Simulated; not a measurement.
# Cu4Tm2Ge4, r2SCAN: a self-consistent calculation at fixed positions

Program: an electronic-structure code (development build), plane waves with its own PAW datasets. The cell is strained, with displaced atoms. It was generated, and needn't be a real material.

## Input

Lengths are in Å, energies in eV and positions fractional. Keys for the starting density, mixing and convergence are left out.

```yaml
crystal:
  lattice:
    - [0.000456, 7.780699, 0.005812]
    - [3.891885, 0.000228, -0.006408]
    - [1.954346, 1.941529, -5.035881]
  atoms:
    - { symbol: Cu, position: [0.163654, 0.377569, 0.250616] }
    - { symbol: Cu, position: [0.694762, 0.379997, 0.256225] }
    - { symbol: Cu, position: [0.31607, 0.624944, 0.74967] }
    - { symbol: Cu, position: [0.796526, 0.623111, 0.759957] }
    - { symbol: Tm, position: [0.981836, 0.967416, 0.030917] }
    - { symbol: Tm, position: [0.493886, 0.003461, 0.988225] }
    - { symbol: Ge, position: [0.384244, 0.256582, 0.524617] }
    - { symbol: Ge, position: [0.870909, 0.215195, 0.47439] }
    - { symbol: Ge, position: [0.100517, 0.747543, 0.477809] }
    - { symbol: Ge, position: [0.636363, 0.751458, 0.517348] }
kpoints:
  mp_grid: { grid: [3, 5, 4], shift: [0.5, 0.5, 0.0] }
magnetization:
  spin_polarized: false
scf:
  occupations: { method: cold, width: 0.0212 }
  lower_state_search: standard
hamiltonian:
  pseudopotentials: { kind: paw }
  xc: r2scan
basis:
  ecutwfc: 500
```

## Result

- Free energy: -69580.3340 eV per cell, -6958.0334 eV per atom (its zero depends on the PAW datasets)
- Energy extrapolated to zero smearing: -69580.3362 eV per cell
- Valence electrons: 178
- k-points at the start of the run: 31
- Spin: not polarised

Electrons near each atom are the smooth valence density's integral over a sphere (radii in Å: Cu 1.40, Tm 1.40, Ge 1.40). The spheres may overlap, only waves up to 11 Å⁻¹ are summed, and the values aren't ionic charges.

| Atom | Electrons |
|---|---|
| Cu 1 | 19.25 |
| Cu 2 | 19.33 |
| Cu 3 | 19.09 |
| Cu 4 | 19.32 |
| Tm 5 | 20.96 |
| Tm 6 | 20.92 |
| Ge 7 | 13.34 |
| Ge 8 | 13.83 |
| Ge 9 | 13.42 |
| Ge 10 | 13.66 |

Long-wave Fourier components of the smooth valence density, as the integral over the cell of the density times exp(-iG·r), in electrons:

| h k l | d, Å | Re | Im |
|---|---|---|---|
| 1 0 0 | 7.261 | 2.20 | 6.79 |
| 1 0 1 | 5.079 | 0.90 | -16.0 |
| 0 0 1 | 5.034 | -8.35 | -2.81 |
| 0 1 1 | 3.634 | -10.8 | 1.85 |
| 2 0 0 | 3.631 | -6.56 | 2.13 |
| 2 0 1 | 3.627 | -12.6 | -0.88 |
| 0 1 0 | 3.626 | -9.01 | 3.84 |
| 1 0 -1 | 3.579 | -2.54 | 12.9 |
| 1 1 1 | 3.431 | -3.13 | -6.15 |
| 1 -1 0 | 3.428 | 1.86 | -1.27 |
| 1 -1 -1 | 3.094 | -2.97 | -5.85 |
| 1 1 0 | 3.087 | -0.68 | 4.28 |
| 2 1 1 | 2.752 | 50.0 | 5.81 |
| 2 -1 0 | 2.751 | 48.4 | 8.15 |

This state isn't known to be the ground state. Spin polarisation was switched off, and a magnetic state may lie much lower.
